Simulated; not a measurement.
# IBi2O4, r2SCAN: a self-consistent calculation at fixed positions

Program: an electronic-structure code (development build), plane waves with its own PAW datasets. The cell is a crystal's, with a point defect. It was generated, and needn't be a real material.

## Input

Lengths are in Å, energies in eV and positions fractional. Keys for the starting density, mixing and convergence are left out.

```yaml
crystal:
  lattice:
    - [3.873005, -0.006674, -0.009211]
    - [-0.006674, 3.878767, 0.01056]
    - [-0.022697, 0.02602, 9.465719]
  atoms:
    - { symbol: I, position: [0.013767, 0.019209, 0.47275] }
    - { symbol: Bi, position: [0.434526, 0.443663, 0.728674] }
    - { symbol: Bi, position: [0.51849, 0.458222, 0.239717] }
    - { symbol: O, position: [0.447525, 0.013891, 0.847455] }
    - { symbol: O, position: [0.96159, 0.466334, 0.870613] }
    - { symbol: O, position: [0.557815, 0.044784, 0.142207] }
    - { symbol: O, position: [0.054869, 0.573498, 0.137634] }
kpoints:
  mp_grid: { grid: [5, 5, 2], shift: [0.5, 0.0, 0.0] }
magnetization:
  spin_polarized: false
scf:
  occupations: { method: fermi_dirac }
  lower_state_search: "off"
hamiltonian:
  pseudopotentials: { kind: paw }
  xc: r2scan
basis:
  ecutwfc: 500
```

## Result

- Free energy: -34613.9742 eV per cell, -4944.8535 eV per atom (its zero depends on the PAW datasets)
- Energy extrapolated to zero smearing: -34613.8632 eV per cell
- Valence electrons: 71
- k-points at the start of the run: 26
- Spin: not polarised

Electrons near each atom are the smooth valence density's integral over a sphere (radii in Å: I 1.40, Bi 1.40, O 0.95). The spheres may overlap, only waves up to 11 Å⁻¹ are summed, and the values aren't ionic charges.

| Atom | Electrons |
|---|---|
| I 1 | 15.11 |
| Bi 2 | 12.74 |
| Bi 3 | 13.05 |
| O 4 | 5.49 |
| O 5 | 5.35 |
| O 6 | 5.63 |
| O 7 | 5.47 |

Long-wave Fourier components of the smooth valence density, as its integral over the cell times exp(-iG·r), in electrons:

| h k l | d, Å | Re | Im |
|---|---|---|---|
| 0 0 1 | 9.466 | -1.70 | -2.80 |
| 0 0 2 | 4.733 | -12.8 | 0.05 |
| 0 1 0 | 3.879 | -5.78 | -7.97 |
| 1 0 0 | 3.873 | -6.23 | -4.16 |
| 0 1 1 | 3.596 | -8.69 | -0.25 |
| 1 0 -1 | 3.591 | -15.1 | 2.99 |
| 0 1 -1 | 3.582 | -13.1 | 2.73 |
| 1 0 1 | 3.579 | -4.90 | -0.06 |
| 0 0 3 | 3.155 | -23.2 | -4.89 |
| 0 1 2 | 3.008 | 24.0 | 9.36 |
| 1 0 -2 | 3.004 | 25.8 | -4.96 |
| 0 1 -2 | 2.992 | 21.1 | -2.35 |
| 1 0 2 | 2.990 | 25.4 | 8.08 |
| 1 -1 0 | 2.745 | 6.80 | -3.80 |

This state isn't known to be the ground state.
